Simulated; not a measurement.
# Lu2As2O8, a composed functional: a self-consistent calculation at fixed positions

Program: an electronic-structure code (development build), plane waves with its own PAW datasets. The cell is a slab in vacuum. It was generated, and needn't be a real material.

## Input

Lengths are in Å, energies in eV and positions fractional. Keys for the starting density, mixing and convergence are left out.

```yaml
crystal:
  lattice:
    - [5.934382, 0.0, 0.0]
    - [-2.446959, -5.006992, 0.0]
    - [0.0, 0.0, 21.18511799]
  atoms:
    - { symbol: Lu, position: [0.082358, 0.805984, 0.40122505] }
    - { symbol: Lu, position: [0.604719, 0.79332, 0.52738589] }
    - { symbol: As, position: [0.096969, 0.312698, 0.52813943] }
    - { symbol: As, position: [0.599572, 0.342628, 0.4020738] }
    - { symbol: O, position: [0.848885, 0.219234, 0.560462] }
    - { symbol: O, position: [0.866725, 0.747436, 0.5963968] }
    - { symbol: O, position: [0.997736, 0.030094, 0.47592432] }
    - { symbol: O, position: [0.502754, 0.059788, 0.44636076] }
    - { symbol: O, position: [0.36321, 0.880014, 0.59877495] }
    - { symbol: O, position: [0.200402, 0.584861, 0.48300744] }
    - { symbol: O, position: [0.688192, 0.60651, 0.44764914] }
    - { symbol: O, position: [0.385694, 0.402917, 0.57215711] }
kpoints:
  mp_grid: { grid: [4, 4, 1], shift: [0.5, 0.0, 0.0] }
magnetization:
  spin_polarized: false
scf:
  occupations: { method: fermi_dirac }
  lower_state_search: "off"
hamiltonian:
  pseudopotentials: { kind: paw }
  xc: { exchange: { rpw86: 0.49, rpbe: 0.51 }, correlation: lda }
efield:
  axis: 3
  dipole_correction: true
basis:
  ecutwfc: 420
```

## Result

- Free energy: -44161.0863 eV per cell, -3680.0905 eV per atom (its zero depends on the PAW datasets)
- Energy extrapolated to zero smearing: -44160.8461 eV per cell
- Valence electrons: 128
- k-points at the start of the run: 8
- Spin: not polarised

Electrons near each atom are the smooth valence density's integral over a sphere (radii in Å: Lu 1.40, As 1.40, O 0.95). The spheres may overlap, only waves up to 11 Å⁻¹ are summed, and the values aren't ionic charges.

| Atom | Electrons |
|---|---|
| Lu 1 | 22.76 |
| Lu 2 | 23.07 |
| As 3 | 17.08 |
| As 4 | 15.49 |
| O 5 | 6.04 |
| O 6 | 5.25 |
| O 7 | 5.78 |
| O 8 | 5.76 |
| O 9 | 5.22 |
| O 10 | 5.86 |
| O 11 | 5.91 |
| O 12 | 5.60 |

Long-wave Fourier components of the smooth valence density, as its integral over the cell times exp(-iG·r), in electrons:

| h k l | d, Å | Re | Im |
|---|---|---|---|
| 0 0 1 | 21.185 | -115 | -9.60 |
| 0 0 2 | 10.593 | 81.0 | 13.5 |
| 0 0 3 | 7.062 | -38.7 | -9.13 |
| 1 0 0 | 5.332 | 0.30 | 3.69 |
| 0 0 4 | 5.296 | 2.04 | -2.01 |
| 1 0 1 | 5.170 | -1.02 | -8.94 |
| 1 0 -1 | 5.170 | 2.17 | 0.93 |
| 0 1 0 | 5.007 | 3.12 | 21.7 |
| 0 1 1 | 4.873 | -0.15 | -18.8 |
| 0 1 -1 | 4.873 | -5.15 | -18.9 |
| 1 -1 0 | 4.870 | 7.65 | -1.32 |
| 1 0 2 | 4.763 | 0.11 | 12.7 |
| 1 0 -2 | 4.763 | -5.52 | -3.32 |
| 1 -1 1 | 4.746 | -32.8 | -1.01 |

This state isn't known to be the ground state.
